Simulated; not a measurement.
# Ta2Al6, LDA: a self-consistent calculation at fixed positions

Program: an electronic-structure code (development build), plane waves with its own PAW datasets. The cell is strained, with displaced atoms. It was generated, and needn't be a real material.

## Input

Lengths are in Å, energies in eV and positions fractional. Keys for the starting density, mixing and convergence are left out.

```yaml
crystal:
  lattice:
    - [-1.943537, 1.95465, 4.346128]
    - [3.873536, -0.022708, 0.004125]
    - [1.898122, 5.849422, -4.360021]
  atoms:
    - { symbol: Ta, position: [0.214633, 0.5248, 0.230626] }
    - { symbol: Ta, position: [0.751489, 0.452872, 0.738376] }
    - { symbol: Al, position: [0.054663, 0.021543, 0.000185] }
    - { symbol: Al, position: [0.491645, 0.974338, 0.504106] }
    - { symbol: Al, position: [0.084306, 0.266344, 0.606046] }
    - { symbol: Al, position: [0.640845, 0.266158, 0.103431] }
    - { symbol: Al, position: [0.380248, 0.78291, 0.865553] }
    - { symbol: Al, position: [0.869967, 0.709594, 0.37933] }
kpoints:
  mp_grid: { grid: [4, 5, 3], shift: [0.5, 0.0, 0.5] }
magnetization:
  spin_polarized: false
scf:
  occupations: { method: fermi_dirac }
  lower_state_search: "off"
hamiltonian:
  pseudopotentials: { kind: paw }
  xc: lda
basis:
  ecutwfc: 420
```

## Result

- Free energy: -22443.6419 eV per cell, -2805.4552 eV per atom (its zero depends on the PAW datasets)
- Energy extrapolated to zero smearing: -22443.6125 eV per cell
- Valence electrons: 44
- k-points at the start of the run: 30
- Spin: not polarised

Electrons near each atom are the smooth valence density's integral over a sphere (radii in Å: Ta 1.40, Al 1.40). The spheres may overlap, only waves up to 11 Å⁻¹ are summed, and the values aren't ionic charges.

| Atom | Electrons |
|---|---|
| Ta 1 | 11.34 |
| Ta 2 | 11.34 |
| Al 3 | 2.44 |
| Al 4 | 2.31 |
| Al 5 | 2.37 |
| Al 6 | 2.28 |
| Al 7 | 2.29 |
| Al 8 | 2.32 |

Long-wave Fourier components of the smooth valence density, as its integral over the cell times exp(-iG·r), in electrons:

| h k l | d, Å | Re | Im |
|---|---|---|---|
| 0 0 1 | 7.130 | 0.44 | 0.27 |
| 1 0 0 | 4.648 | 2.47 | 0.14 |
| 1 0 -1 | 4.352 | 15.5 | -0.01 |
| 0 0 2 | 3.565 | -13.2 | -3.15 |
| 1 0 1 | 3.556 | -13.9 | -3.63 |
| 0 1 0 | 3.542 | -13.8 | -1.11 |
| 1 -1 -1 | 3.536 | -12.9 | 0.67 |
| 1 -1 0 | 3.416 | -5.80 | -0.35 |
| 0 1 1 | 3.388 | 3.35 | 0.53 |
| 1 0 -2 | 3.183 | -1.04 | 0.14 |
| 0 1 -1 | 2.993 | -3.10 | -0.29 |
| 1 -1 -2 | 2.967 | 3.57 | -0.74 |
| 1 -1 1 | 2.765 | 10.3 | 1.12 |
| 0 1 2 | 2.733 | 10.4 | 2.89 |

This state isn't known to be the ground state.
